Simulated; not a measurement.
# Cd2In4S8, PBE: a self-consistent calculation at fixed positions

Program: an electronic-structure code (development build), plane waves with its own PAW datasets. The cell is disordered. It was generated, and needn't be a real material.

## Input

Lengths are in Å, energies in eV and positions fractional. Keys for the starting density, mixing and convergence are left out.

```yaml
crystal:
  lattice:
    - [8.462678, -0.800882, -1.126072]
    - [-1.001065, 6.393969, 0.330232]
    - [-0.646549, -2.254375, 6.362265]
  atoms:
    - { symbol: Cd, position: [0.528538, 0.849236, 0.585478] }
    - { symbol: Cd, position: [0.121484, 0.284326, 0.031945] }
    - { symbol: In, position: [0.460117, 0.331211, 0.319731] }
    - { symbol: In, position: [0.925189, 0.021595, 0.406879] }
    - { symbol: In, position: [0.34804, 0.784848, 0.123804] }
    - { symbol: In, position: [0.920748, 0.623416, 0.014206] }
    - { symbol: S, position: [0.147078, 0.654756, 0.400405] }
    - { symbol: S, position: [0.858707, 0.903922, 0.77031] }
    - { symbol: S, position: [0.803547, 0.476141, 0.558059] }
    - { symbol: S, position: [0.656032, 0.827408, 0.009254] }
    - { symbol: S, position: [0.736097, 0.271302, 0.145049] }
    - { symbol: S, position: [0.152572, 0.860206, 0.78639] }
    - { symbol: S, position: [0.29649, 0.1008, 0.573536] }
    - { symbol: S, position: [0.201459, 0.458678, 0.691715] }
kpoints:
  mp_grid: { grid: [3, 3, 3], shift: [0.5, 0.0, 0.5] }
magnetization:
  spin_polarized: false
scf:
  occupations: { method: fermi_dirac }
  lower_state_search: "off"
hamiltonian:
  pseudopotentials: { kind: paw }
  xc: pbe
basis:
  ecutwfc: 420
```

## Result

- Free energy: -46112.9757 eV per cell, -3293.7840 eV per atom (its zero depends on the PAW datasets)
- Energy extrapolated to zero smearing: -46112.8493 eV per cell
- Valence electrons: 140
- k-points at the start of the run: 14
- Spin: not polarised

Electrons near each atom are the smooth valence density's integral over a sphere (radii in Å: Cd 1.40, In 1.40, S 1.32). The spheres may overlap, only waves up to 11 Å⁻¹ are summed, and the values aren't ionic charges.

| Atom | Electrons |
|---|---|
| Cd 1 | 18.56 |
| Cd 2 | 18.61 |
| In 3 | 11.29 |
| In 4 | 11.27 |
| In 5 | 11.32 |
| In 6 | 11.31 |
| S 7 | 5.11 |
| S 8 | 5.14 |
| S 9 | 5.04 |
| S 10 | 5.10 |
| S 11 | 5.03 |
| S 12 | 5.13 |
| S 13 | 5.08 |
| S 14 | 5.06 |

Long-wave Fourier components of the smooth valence density, as the integral over the cell of the density times exp(-iG·r), in electrons:

| h k l | d, Å | Re | Im |
|---|---|---|---|
| 1 0 0 | 7.989 | 5.75 | -11.0 |
| 0 0 1 | 6.293 | 2.07 | -8.25 |
| 0 1 0 | 5.924 | 6.87 | 9.44 |
| 1 0 -1 | 5.760 | 26.7 | -9.71 |
| 1 -1 0 | 5.703 | 0.12 | 18.7 |
| 0 1 -1 | 5.261 | -0.83 | -14.1 |
| 1 -1 1 | 4.510 | -5.78 | -0.50 |
| 1 0 1 | 4.398 | 19.1 | -6.60 |
| 1 1 -1 | 4.286 | -20.7 | 10.6 |
| 1 1 0 | 4.168 | -16.6 | -8.42 |
| 2 0 0 | 3.994 | 13.6 | 1.90 |
| 1 -1 -1 | 3.990 | 4.19 | 1.76 |
| 2 -1 0 | 3.943 | 20.6 | -2.76 |
| 2 0 -1 | 3.882 | -25.2 | -4.48 |

This state isn't known to be the ground state.
